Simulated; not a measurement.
# Nd4Ge2Zn10, PBE: a self-consistent calculation at fixed positions

Program: an electronic-structure code (development build), plane waves with its own PAW datasets. The cell is a known structure type with other elements put in, then strained and with its atoms displaced. It was generated, and needn't be a real material.

## Input

Lengths are in Å, energies in eV and positions fractional. Keys for the starting density, mixing and convergence are left out.

```yaml
crystal:
  lattice:
    - [4.360106, 0.0347, 0.059015]
    - [2.115674, -8.138932, 0.013051]
    - [-0.120247, -0.018073, -9.022375]
  atoms:
    - { symbol: Nd, position: [0.807277, 0.408913, 0.750104] }
    - { symbol: Nd, position: [0.210752, 0.587086, 0.234833] }
    - { symbol: Nd, position: [0.992798, 0.014198, 0.003211] }
    - { symbol: Nd, position: [0.997373, 0.012846, 0.498382] }
    - { symbol: Ge, position: [0.475878, 0.114627, 0.739806] }
    - { symbol: Ge, position: [0.540306, 0.897281, 0.248641] }
    - { symbol: Zn, position: [0.183015, 0.621388, 0.88328] }
    - { symbol: Zn, position: [0.815776, 0.370481, 0.391181] }
    - { symbol: Zn, position: [0.799875, 0.373559, 0.111389] }
    - { symbol: Zn, position: [0.184307, 0.621453, 0.61265] }
    - { symbol: Zn, position: [0.349693, 0.303357, 0.974271] }
    - { symbol: Zn, position: [0.670336, 0.690233, 0.487489] }
    - { symbol: Zn, position: [0.654505, 0.692787, 0.021313] }
    - { symbol: Zn, position: [0.318773, 0.310995, 0.510973] }
    - { symbol: Zn, position: [0.604309, 0.784542, 0.747897] }
    - { symbol: Zn, position: [0.389315, 0.202756, 0.252225] }
kpoints:
  mp_grid: { grid: [4, 3, 2], shift: [0.5, 0.5, 0.5] }
magnetization:
  spin_polarized: false
scf:
  occupations: { method: fermi_dirac }
  lower_state_search: "off"
hamiltonian:
  pseudopotentials: { kind: paw }
  xc: pbe
basis:
  ecutwfc: 420
```

## Result

- Free energy: -71104.4684 eV per cell, -4444.0293 eV per atom (its zero depends on the PAW datasets)
- Energy extrapolated to zero smearing: -71103.1977 eV per cell
- Valence electrons: 204
- k-points at the start of the run: 12
- Spin: not polarised

Electrons near each atom are the smooth valence density's integral over a sphere (radii in Å: Nd 1.40, Ge 1.40, Zn 1.40). The spheres may overlap, only waves up to 11 Å⁻¹ are summed, and the values aren't ionic charges.

| Atom | Electrons |
|---|---|
| Nd 1 | 11.59 |
| Nd 2 | 11.55 |
| Nd 3 | 11.46 |
| Nd 4 | 11.46 |
| Ge 5 | 12.96 |
| Ge 6 | 12.92 |
| Zn 7 | 11.44 |
| Zn 8 | 11.44 |
| Zn 9 | 11.43 |
| Zn 10 | 11.45 |
| Zn 11 | 11.44 |
| Zn 12 | 11.37 |
| Zn 13 | 11.41 |
| Zn 14 | 11.49 |
| Zn 15 | 11.27 |
| Zn 16 | 11.32 |

Long-wave Fourier components of the smooth valence density, as its integral over the cell times exp(-iG·r), in electrons:

| h k l | d, Å | Re | Im |
|---|---|---|---|
| 0 0 1 | 9.020 | -0.34 | 0.35 |
| 0 1 0 | 8.155 | -18.4 | -3.63 |
| 0 1 1 | 6.061 | -9.21 | -1.42 |
| 0 1 -1 | 6.038 | 7.72 | 3.54 |
| 0 0 2 | 4.510 | 2.27 | -2.98 |
| 1 0 0 | 4.227 | -19.1 | 1.33 |
| 1 1 0 | 4.194 | -22.3 | -0.04 |
| 0 2 0 | 4.078 | -15.9 | -4.79 |
| 0 1 2 | 3.953 | -4.51 | -1.64 |
| 0 1 -2 | 3.941 | -11.0 | -1.62 |
| 1 0 -1 | 3.868 | -4.78 | -0.52 |
| 1 1 -1 | 3.840 | 11.8 | 1.54 |
| 1 0 1 | 3.789 | 0.83 | 1.33 |
| 1 1 1 | 3.768 | -5.57 | 0.67 |

This state isn't known to be the ground state.
